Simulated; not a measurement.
# Cs3Au3Tl3, PBE: a self-consistent calculation at fixed positions

Program: an electronic-structure code (development build), plane waves with its own PAW datasets. The cell is a known structure type with other elements put in, then strained and with its atoms displaced. It was generated, and needn't be a real material.

## Input

Lengths are in Å, energies in eV and positions fractional. Keys for the starting density, mixing and convergence are left out.

```yaml
crystal:
  lattice:
    - [4.250853, 7.154155, -0.054235]
    - [-4.052567, 7.039675, -0.07139]
    - [0.008665, -0.036636, 4.527225]
  atoms:
    - { symbol: Cs, position: [0.581531, 0.414222, 0.49577] }
    - { symbol: Cs, position: [0.412245, 0.001739, 0.492647] }
    - { symbol: Cs, position: [0.996711, 0.593577, 0.50309] }
    - { symbol: Au, position: [0.993899, 5.7e-05, 0.490515] }
    - { symbol: Au, position: [0.330848, 0.328337, 0.995982] }
    - { symbol: Au, position: [0.6592, 0.666249, 0.998589] }
    - { symbol: Tl, position: [0.23771, 0.75555, 0.994781] }
    - { symbol: Tl, position: [0.754466, 0.003982, 0.999033] }
    - { symbol: Tl, position: [0.996288, 0.248754, 0.001909] }
kpoints:
  mp_grid: { grid: [3, 3, 4], shift: [0.5, 0.0, 0.5] }
magnetization:
  spin_polarized: false
scf:
  occupations: { method: gaussian, width: 0.0371 }
  lower_state_search: "off"
hamiltonian:
  pseudopotentials: { kind: paw }
  xc: pbe
basis:
  ecutwfc: 420
```

## Result

- Free energy: -90793.0532 eV per cell, -10088.1170 eV per atom (its zero depends on the PAW datasets)
- Energy extrapolated to zero smearing: -90793.0477 eV per cell
- Valence electrons: 123
- k-points at the start of the run: 18
- Spin: not polarised

Electrons near each atom are the smooth valence density's integral over a sphere (radii in Å: Cs 1.40, Au 1.40, Tl 1.40). The spheres may overlap, only waves up to 11 Å⁻¹ are summed, and the values aren't ionic charges.

| Atom | Electrons |
|---|---|
| Cs 1 | 6.74 |
| Cs 2 | 6.73 |
| Cs 3 | 6.73 |
| Au 4 | 17.83 |
| Au 5 | 17.82 |
| Au 6 | 17.82 |
| Tl 7 | 11.28 |
| Tl 8 | 11.28 |
| Tl 9 | 11.27 |

Long-wave Fourier components of the smooth valence density, as its integral over the cell times exp(-iG·r), in electrons:

| h k l | d, Å | Re | Im |
|---|---|---|---|
| 1 0 0 | 7.253 | 6.95 | 0.31 |
| 1 1 0 | 7.094 | 7.39 | 0.67 |
| 0 1 0 | 7.080 | 7.39 | -0.35 |
| 0 0 1 | 4.527 | 28.1 | -0.41 |
| 2 1 0 | 4.159 | 30.1 | -4.84 |
| 1 -1 0 | 4.151 | 29.1 | 8.60 |
| 1 2 0 | 4.061 | 28.9 | 10.8 |
| 1 0 -1 | 3.849 | -16.2 | 0.10 |
| 1 1 -1 | 3.846 | -15.2 | -0.26 |
| 0 1 -1 | 3.835 | -15.5 | 0.59 |
| 1 0 1 | 3.832 | -15.4 | -1.50 |
| 0 1 1 | 3.793 | -16.0 | -1.75 |
| 1 1 1 | 3.787 | -16.1 | -1.88 |
| 2 0 0 | 3.627 | 0.67 | 0.14 |

This state isn't known to be the ground state.
